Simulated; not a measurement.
# Sb2CdBi, ωPBEh: a self-consistent calculation at fixed positions

Program: an electronic-structure code (development build), plane waves with its own PAW datasets. The cell is a known structure type with other elements put in, then strained and with its atoms displaced. It was generated, and needn't be a real material.

## Input

Lengths are in Å, energies in eV and positions fractional. Keys for the starting density, mixing and convergence are left out.

```yaml
crystal:
  lattice:
    - [0.014274, 3.869675, 3.858193]
    - [3.897439, 0.031932, 3.840536]
    - [3.907885, 3.862463, 0.021486]
  atoms:
    - { symbol: Sb, position: [0.448524, 0.47693, 0.580511] }
    - { symbol: Cd, position: [0.721328, 0.774604, 0.718516] }
    - { symbol: Bi, position: [0.949833, 0.076263, 0.028629] }
    - { symbol: Sb, position: [0.279512, 0.279908, 0.227566] }
kpoints:
  mp_grid: { grid: [2, 2, 2], shift: [0, 0, 0] }
magnetization:
  spin_polarized: false
scf:
  occupations: { method: fermi_dirac }
hamiltonian:
  pseudopotentials: { kind: paw }
  xc: wpbeh
basis:
  ecutwfc: 420
```

## Result

The hybrid ran on the mesh above. Its free energy and density were then corrected to a 4×4×4 mesh, by adding the change that a PBE run showed between the two meshes.

- Free energy: -33613.1108 eV per cell, -8403.2777 eV per atom (its zero depends on the PAW datasets)
- Valence electrons: 65
- k-points at the start of the run: 8
- Spin: not polarised

Electrons near each atom are the smooth valence density's integral over a sphere (radii in Å: Sb 1.40, Cd 1.40, Bi 1.40). The spheres may overlap, only waves up to 11 Å⁻¹ are summed, and the values aren't ionic charges.

| Atom | Electrons |
|---|---|
| Sb 1 | 12.96 |
| Cd 2 | 18.64 |
| Bi 3 | 12.75 |
| Sb 4 | 12.97 |

Long-wave Fourier components of the smooth valence density, as its integral over the cell times exp(-iG·r), in electrons:

| h k l | d, Å | Re | Im |
|---|---|---|---|
| 1 1 1 | 4.485 | 5.08 | -8.11 |
| 1 0 0 | 4.463 | -5.55 | 4.64 |
| 0 0 1 | 4.451 | -0.97 | 8.36 |
| 0 1 0 | 4.435 | -1.29 | -1.65 |
| 0 1 1 | 3.896 | -8.33 | -10.0 |
| 1 0 1 | 3.850 | -4.76 | -5.83 |
| 1 1 0 | 3.838 | -6.13 | 6.61 |
| 1 1 2 | 2.747 | 32.8 | -3.34 |
| 1 2 1 | 2.735 | 32.9 | -6.74 |
| 1 0 -1 | 2.733 | 31.9 | 6.50 |
| 2 1 1 | 2.732 | 33.9 | 3.74 |
| 1 -1 0 | 2.730 | 32.9 | 10.6 |
| 0 1 -1 | 2.704 | 32.3 | -4.09 |
| 1 2 2 | 2.350 | -8.21 | 1.78 |

This state isn't known to be the ground state.
